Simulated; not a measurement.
# O2, r2SCAN: a self-consistent calculation at fixed positions

Program: an electronic-structure code (development build), plane waves with its own PAW datasets. The system is an isolated atom, molecule or cluster in a periodic box.

## Input

Lengths are in Å, energies in eV and positions fractional. Keys for the starting density, mixing and convergence are left out.

```yaml
crystal:
  lattice:
    - [8.875984, 0.0, 0.0]
    - [0.0, 10.695016, 0.0]
    - [0.0, 0.0, 10.861123]
  atoms:
    - { symbol: O, position: [0.321591, 0.308818, 0.435363] }
    - { symbol: O, position: [0.311517, 0.235162, 0.518224] }
kpoints:
  mp_grid: { grid: [1, 1, 1], shift: [0.0, 0.0, 0.0] }
magnetization:
  spin_polarized: false
scf:
  occupations: { method: fermi_dirac, width: 0.0368 }
  lower_state_search: "off"
hamiltonian:
  pseudopotentials: { kind: paw }
  xc: r2scan
basis:
  ecutwfc: 500
```

## Result

- Free energy: -1130.3714 eV per cell, -565.1857 eV per atom (its zero depends on the PAW datasets)
- Energy extrapolated to zero smearing: -1130.3204 eV per cell
- Valence electrons: 12
- k-points at the start of the run: 1
- Spin: not polarised

Electrons near each atom are the smooth valence density's integral over a sphere (radii in Å: O 0.95). The spheres may overlap, only waves up to 11 Å⁻¹ are summed, and the values aren't ionic charges.

| Atom | Electrons |
|---|---|
| O 1 | 5.93 |
| O 2 | 5.93 |

Long-wave Fourier components of the smooth valence density, as its integral over the cell times exp(-iG·r), in electrons:

| h k l | d, Å | Re | Im |
|---|---|---|---|
| 0 0 1 | 10.861 | -11.1 | -1.64 |
| 0 1 0 | 10.695 | -1.56 | -11.2 |
| 1 0 0 | 8.876 | -4.67 | -10.5 |
| 0 1 1 | 7.621 | -0.09 | 11.3 |
| 0 1 -1 | 7.621 | 2.79 | 9.55 |
| 1 0 1 | 6.873 | 2.93 | 10.5 |
| 1 0 -1 | 6.873 | 5.71 | 9.04 |
| 1 1 0 | 6.830 | -9.15 | 5.69 |
| 1 -1 0 | 6.830 | 10.5 | -3.02 |
| 1 1 1 | 5.782 | 9.96 | -4.33 |
| 1 1 -1 | 5.782 | 7.15 | -6.05 |
| 1 -1 1 | 5.782 | -9.62 | 1.30 |
| 1 -1 -1 | 5.782 | -9.87 | 4.48 |
| 0 0 2 | 5.431 | 8.87 | 2.66 |

This state isn't known to be the ground state.
